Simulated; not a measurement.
# TiS2Eu, a composed functional: a self-consistent calculation at fixed positions

Program: an electronic-structure code (development build), plane waves with its own PAW datasets. The cell is a known structure type with other elements put in, then strained and with its atoms displaced. It was generated, and needn't be a real material.

## Input

Lengths are in Å, energies in eV and positions fractional. Keys for the starting density, mixing and convergence are left out.

```yaml
crystal:
  lattice:
    - [3.808564, -0.112807, 0.016915]
    - [-2.001976, 3.352854, 0.054493]
    - [0.028287, 0.121555, 6.613613]
  atoms:
    - { symbol: Ti, position: [0.008434, 0.015606, 0.001401] }
    - { symbol: S, position: [0.320161, 0.627015, 0.241386] }
    - { symbol: S, position: [0.70847, 0.383481, 0.740213] }
    - { symbol: Eu, position: [0.997362, 0.984996, 0.493865] }
kpoints:
  mp_grid: { grid: [6, 6, 3], shift: [0.5, 0.0, 0.0] }
magnetization:
  spin_polarized: false
scf:
  occupations: { method: cold, width: 0.0535 }
  lower_state_search: "off"
hamiltonian:
  pseudopotentials: { kind: paw }
  xc:
    exchange: { pbe: { weight: 1.0, kappa: 1.018, mu: 0.2069 } }
    correlation: lyp
basis:
  ecutwfc: 420
```

## Result

- Free energy: -13049.5458 eV per cell, -3262.3864 eV per atom (its zero depends on the PAW datasets)
- Energy extrapolated to zero smearing: -13049.5470 eV per cell
- Valence electrons: 41
- k-points at the start of the run: 54
- Spin: not polarised

Electrons near each atom are the smooth valence density's integral over a sphere (radii in Å: Ti 1.40, S 1.32, Eu 1.40). The spheres may overlap, only waves up to 11 Å⁻¹ are summed, and the values aren't ionic charges.

| Atom | Electrons |
|---|---|
| Ti 1 | 10.60 |
| S 2 | 5.48 |
| S 3 | 5.48 |
| Eu 4 | 14.98 |

Long-wave Fourier components of the smooth valence density, as its integral over the cell times exp(-iG·r), in electrons:

| h k l | d, Å | Re | Im |
|---|---|---|---|
| 0 0 1 | 6.610 | -4.21 | -0.66 |
| 1 -1 0 | 3.381 | 16.1 | -0.32 |
| 0 0 2 | 3.305 | 11.9 | -0.08 |
| 0 1 0 | 3.290 | 13.7 | 0.37 |
| 1 0 0 | 3.211 | 15.9 | -0.05 |
| 1 -1 -1 | 3.023 | -7.33 | 2.13 |
| 1 -1 1 | 2.998 | 2.55 | 0.64 |
| 0 1 1 | 2.991 | 1.39 | -1.99 |
| 1 0 1 | 2.920 | -7.11 | -0.82 |
| 0 1 -1 | 2.902 | -5.70 | -0.83 |
| 1 0 -1 | 2.858 | 2.29 | -0.78 |
| 0 1 2 | 2.377 | 15.4 | 0.79 |
| 1 -1 -2 | 2.376 | 14.7 | -1.01 |
| 1 -1 2 | 2.352 | 14.4 | 0.22 |

This state isn't known to be the ground state.
